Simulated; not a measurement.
# Pd3Cd3Pr3, a composed functional: a self-consistent calculation at fixed positions

Program: an electronic-structure code (development build), plane waves with its own PAW datasets. The cell is strained, with displaced atoms. It was generated, and needn't be a real material.

## Input

Lengths are in Å, energies in eV and positions fractional. Keys for the starting density, mixing and convergence are left out.

```yaml
crystal:
  lattice:
    - [7.84992, 0.075539, 0.062756]
    - [-3.859541, 6.536611, 0.103417]
    - [0.033, 0.081846, 4.177591]
  atoms:
    - { symbol: Pd, position: [0.300849, 0.643234, 0.973684] }
    - { symbol: Pd, position: [0.670338, 0.345052, 0.027213] }
    - { symbol: Cd, position: [0.259408, 0.009143, 0.03831] }
    - { symbol: Cd, position: [0.769845, 0.742544, 0.978245] }
    - { symbol: Cd, position: [0.958057, 0.280316, 0.067529] }
    - { symbol: Pd, position: [0.008068, 0.967881, 0.502635] }
    - { symbol: Pr, position: [0.604724, 0.019422, 0.551163] }
    - { symbol: Pr, position: [0.398604, 0.381383, 0.470157] }
    - { symbol: Pr, position: [0.999349, 0.568962, 0.480777] }
kpoints:
  mp_grid: { grid: [3, 3, 4], shift: [0.5, 0.0, 0.0] }
magnetization:
  spin_polarized: false
scf:
  occupations: { method: fermi_dirac, width: 0.0707 }
  lower_state_search: "off"
hamiltonian:
  pseudopotentials: { kind: paw }
  xc:
    exchange: { pbe: { weight: 1.0, kappa: 1.242, mu: 0.1509 } }
    correlation: { pbe: { weight: 1.0, beta: 0.0427 } }
basis:
  ecutwfc: 420
```

## Result

- Free energy: -66069.9004 eV per cell, -7341.1000 eV per atom (its zero depends on the PAW datasets)
- Energy extrapolated to zero smearing: -66069.4715 eV per cell
- Valence electrons: 153
- k-points at the start of the run: 19
- Spin: not polarised

Electrons near each atom are the smooth valence density's integral over a sphere (radii in Å: Pd 1.40, Cd 1.40, Pr 1.40). The spheres may overlap, only waves up to 11 Å⁻¹ are summed, and the values aren't ionic charges.

| Atom | Electrons |
|---|---|
| Pd 1 | 17.25 |
| Pd 2 | 17.42 |
| Cd 3 | 18.85 |
| Cd 4 | 18.82 |
| Cd 5 | 18.99 |
| Pd 6 | 17.28 |
| Pr 7 | 10.37 |
| Pr 8 | 10.37 |
| Pr 9 | 10.49 |

Long-wave Fourier components of the smooth valence density, as its integral over the cell times exp(-iG·r), in electrons:

| h k l | d, Å | Re | Im |
|---|---|---|---|
| 1 0 0 | 6.795 | 15.9 | 2.86 |
| 1 -1 0 | 6.682 | 1.14 | -10.2 |
| 0 1 0 | 6.570 | 3.65 | -2.21 |
| 0 0 1 | 4.175 | 36.4 | -8.05 |
| 2 -1 0 | 3.924 | 8.47 | 13.4 |
| 1 1 0 | 3.856 | 13.3 | -8.47 |
| 1 -2 0 | 3.794 | 17.7 | -31.1 |
| 1 0 1 | 3.612 | -7.71 | -2.99 |
| 0 1 1 | 3.589 | -24.6 | 1.51 |
| 1 -1 -1 | 3.552 | -9.01 | -4.22 |
| 1 -1 1 | 3.529 | -15.0 | 0.49 |
| 1 0 -1 | 3.505 | -3.59 | 9.72 |
| 0 1 -1 | 3.462 | -0.23 | -1.54 |
| 2 0 0 | 3.397 | -10.3 | 8.16 |

This state isn't known to be the ground state.
